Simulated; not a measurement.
# Be2Sc2Sb2, PBE: a self-consistent calculation at fixed positions

Program: an electronic-structure code (development build), plane waves with its own PAW datasets. The cell is a known structure type with other elements put in, then strained and with its atoms displaced. It was generated, and needn't be a real material.

## Input

Lengths are in Å, energies in eV and positions fractional. Keys for the starting density, mixing and convergence are left out.

```yaml
crystal:
  lattice:
    - [4.395681, 0.0335, -0.013507]
    - [-2.168829, 3.822722, -0.010999]
    - [-0.021912, -0.033255, 7.21263]
  atoms:
    - { symbol: Be, position: [0.342347, 0.678777, 0.008837] }
    - { symbol: Be, position: [0.724773, 0.362764, 0.445088] }
    - { symbol: Sc, position: [0.030747, 0.014268, 0.168032] }
    - { symbol: Sc, position: [0.01767, 0.002108, 0.683794] }
    - { symbol: Sb, position: [0.391181, 0.710147, 0.393279] }
    - { symbol: Sb, position: [0.628931, 0.321353, 0.885453] }
kpoints:
  mp_grid: { grid: [5, 5, 3], shift: [0.0, 0.0, 0.5] }
magnetization:
  spin_polarized: false
scf:
  occupations: { method: gaussian, width: 0.0402 }
  lower_state_search: "off"
hamiltonian:
  pseudopotentials: { kind: paw }
  xc: pbe
basis:
  ecutwfc: 420
```

## Result

- Free energy: -17426.7245 eV per cell, -2904.4541 eV per atom (its zero depends on the PAW datasets)
- Energy extrapolated to zero smearing: -17426.7231 eV per cell
- Valence electrons: 56
- k-points at the start of the run: 38
- Spin: not polarised

Electrons near each atom are the smooth valence density's integral over a sphere (radii in Å: Be 1.31, Sc 1.40, Sb 1.40). The spheres may overlap, only waves up to 11 Å⁻¹ are summed, and the values aren't ionic charges.

| Atom | Electrons |
|---|---|
| Be 1 | 1.67 |
| Be 2 | 1.65 |
| Sc 3 | 9.53 |
| Sc 4 | 9.50 |
| Sb 5 | 13.22 |
| Sb 6 | 13.22 |

Long-wave Fourier components of the smooth valence density, as its integral over the cell times exp(-iG·r), in electrons:

| h k l | d, Å | Re | Im |
|---|---|---|---|
| 0 0 1 | 7.212 | 0.55 | 0.30 |
| 1 0 0 | 3.840 | -1.24 | -1.16 |
| 0 1 0 | 3.839 | 6.90 | 0.06 |
| 1 -1 0 | 3.790 | 5.74 | -1.75 |
| 0 0 2 | 3.606 | -3.54 | 8.80 |
| 1 0 -1 | 3.403 | 9.89 | 7.82 |
| 0 1 -1 | 3.402 | -11.6 | -12.4 |
| 0 1 1 | 3.376 | 10.5 | -13.9 |
| 1 0 1 | 3.376 | -7.55 | 9.15 |
| 1 -1 -1 | 3.356 | -9.98 | -13.5 |
| 1 -1 1 | 3.354 | 12.6 | -11.9 |
| 1 0 -2 | 2.642 | -6.43 | 20.7 |
| 0 1 -2 | 2.640 | -7.21 | 15.6 |
| 0 1 2 | 2.616 | -8.40 | -12.9 |

This state isn't known to be the ground state.
